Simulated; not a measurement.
# S4GeP, a composed functional: a self-consistent calculation at fixed positions

Program: an electronic-structure code (development build), plane waves with its own PAW datasets. The cell is a known structure type with other elements put in, at an estimated volume, with no exact symmetry. It was generated, and needn't be a real material.

## Input

Lengths are in Å, energies in eV and positions fractional. Keys for the starting density, mixing and convergence are left out.

```yaml
crystal:
  lattice:
    - [0.09924345, 5.56147734, -0.01204329]
    - [5.33689681, 0.09924345, 0.00061869]
    - [2.71757182, 2.84006114, -4.5182489]
  atoms:
    - { symbol: S, position: [0.365032, 0.431633, 0.740185] }
    - { symbol: S, position: [0.570485, 0.106601, 0.261412] }
    - { symbol: S, position: [0.894416, 0.824266, 0.739365] }
    - { symbol: S, position: [0.179555, 0.642191, 0.248449] }
    - { symbol: Ge, position: [0.985325, 0.996518, 0.00598] }
    - { symbol: P, position: [0.252385, 0.754023, 0.490324] }
kpoints:
  mp_grid: { grid: [4, 4, 4], shift: [0.0, 0.0, 0.0] }
magnetization:
  spin_polarized: false
scf:
  occupations: { method: fermi_dirac }
  lower_state_search: "off"
hamiltonian:
  pseudopotentials: { kind: paw }
  xc: { exchange: pbe, correlation: lda }
basis:
  ecutwfc: 420
```

## Result

- Free energy: -8777.4670 eV per cell, -1462.9112 eV per atom (its zero depends on the PAW datasets)
- Energy extrapolated to zero smearing: -8777.4212 eV per cell
- Valence electrons: 43
- k-points at the start of the run: 36
- Spin: not polarised

Electrons near each atom are the smooth valence density's integral over a sphere (radii in Å: S 1.32, Ge 1.40, P 1.39). The spheres may overlap, only waves up to 11 Å⁻¹ are summed, and the values aren't ionic charges.

| Atom | Electrons |
|---|---|
| S 1 | 5.50 |
| S 2 | 5.54 |
| S 3 | 5.55 |
| S 4 | 5.53 |
| Ge 5 | 12.93 |
| P 6 | 5.90 |

Long-wave Fourier components of the smooth valence density, as its integral over the cell times exp(-iG·r), in electrons:

| h k l | d, Å | Re | Im |
|---|---|---|---|
| 1 0 1 | 4.742 | 10.2 | 6.18 |
| 1 0 0 | 4.724 | 9.97 | -4.68 |
| 0 1 0 | 4.593 | 10.3 | 5.96 |
| 0 1 1 | 4.591 | 10.1 | -5.73 |
| 0 0 1 | 4.513 | 7.54 | -0.56 |
| 1 1 1 | 3.921 | 7.86 | 0.47 |
| 1 -1 0 | 3.781 | 7.75 | 0.68 |
| 1 1 2 | 2.964 | 11.3 | -9.37 |
| 1 1 0 | 2.956 | 11.4 | 10.7 |
| 1 -1 1 | 2.902 | 11.0 | 9.88 |
| 1 -1 -1 | 2.893 | 10.7 | -8.40 |
| 2 0 1 | 2.779 | 2.35 | 1.48 |
| 0 2 1 | 2.667 | 2.91 | 0.07 |
| 1 0 2 | 2.651 | 9.56 | 0.07 |

This state isn't known to be the ground state.
